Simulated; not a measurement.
# C, r2SCAN: a self-consistent calculation at fixed positions

Program: an electronic-structure code (development build), plane waves with its own PAW datasets. The system is an isolated atom, molecule or cluster in a periodic box.

## Input

Lengths are in Å, energies in eV and positions fractional. Keys for the starting density, mixing and convergence are left out.

```yaml
crystal:
  lattice:
    - [8.358547, 0.0, 0.0]
    - [0.0, 11.009326, 0.0]
    - [0.0, 0.0, 8.663464]
  atoms:
    - { symbol: C, position: [0.187181, 0.436384, 0.004954] }
kpoints:
  mp_grid: { grid: [1, 1, 1], shift: [0.0, 0.0, 0.0] }
magnetization:
  spin_polarized: false
scf:
  occupations: { method: fermi_dirac }
  lower_state_search: "off"
hamiltonian:
  pseudopotentials: { kind: paw }
  xc: r2scan
basis:
  ecutwfc: 500
```

## Result

- Free energy: -242.2290 eV per cell, -242.2290 eV per atom (its zero depends on the PAW datasets)
- Energy extrapolated to zero smearing: -242.0380 eV per cell
- Valence electrons: 4
- k-points at the start of the run: 1
- Spin: not polarised

Electrons near each atom are the smooth valence density's integral over a sphere (radii in Å: C 1.06). The spheres may overlap, only waves up to 11 Å⁻¹ are summed, and the values aren't ionic charges.

| Atom | Electrons |
|---|---|
| C 1 | 2.85 |

Long-wave Fourier components of the smooth valence density, as its integral over the cell times exp(-iG·r), in electrons:

| h k l | d, Å | Re | Im |
|---|---|---|---|
| 0 1 0 | 11.009 | -3.49 | -1.47 |
| 0 0 1 | 8.664 | 3.67 | -0.11 |
| 1 0 0 | 8.358 | 1.40 | -3.37 |
| 0 1 1 | 6.808 | -3.25 | -1.25 |
| 0 1 -1 | 6.808 | -3.16 | -1.45 |
| 1 1 0 | 6.657 | -2.47 | 2.43 |
| 1 -1 0 | 6.657 | 0.02 | 3.46 |
| 1 0 1 | 6.015 | 1.19 | -3.13 |
| 1 0 -1 | 6.015 | 1.38 | -3.05 |
| 0 2 0 | 5.505 | 2.26 | 2.32 |
| 1 1 1 | 5.279 | -2.20 | 2.30 |
| 1 1 -1 | 5.279 | -2.34 | 2.16 |
| 1 -1 1 | 5.279 | 0.12 | 3.19 |
| 1 -1 -1 | 5.279 | -0.08 | 3.19 |

This state isn't known to be the ground state.
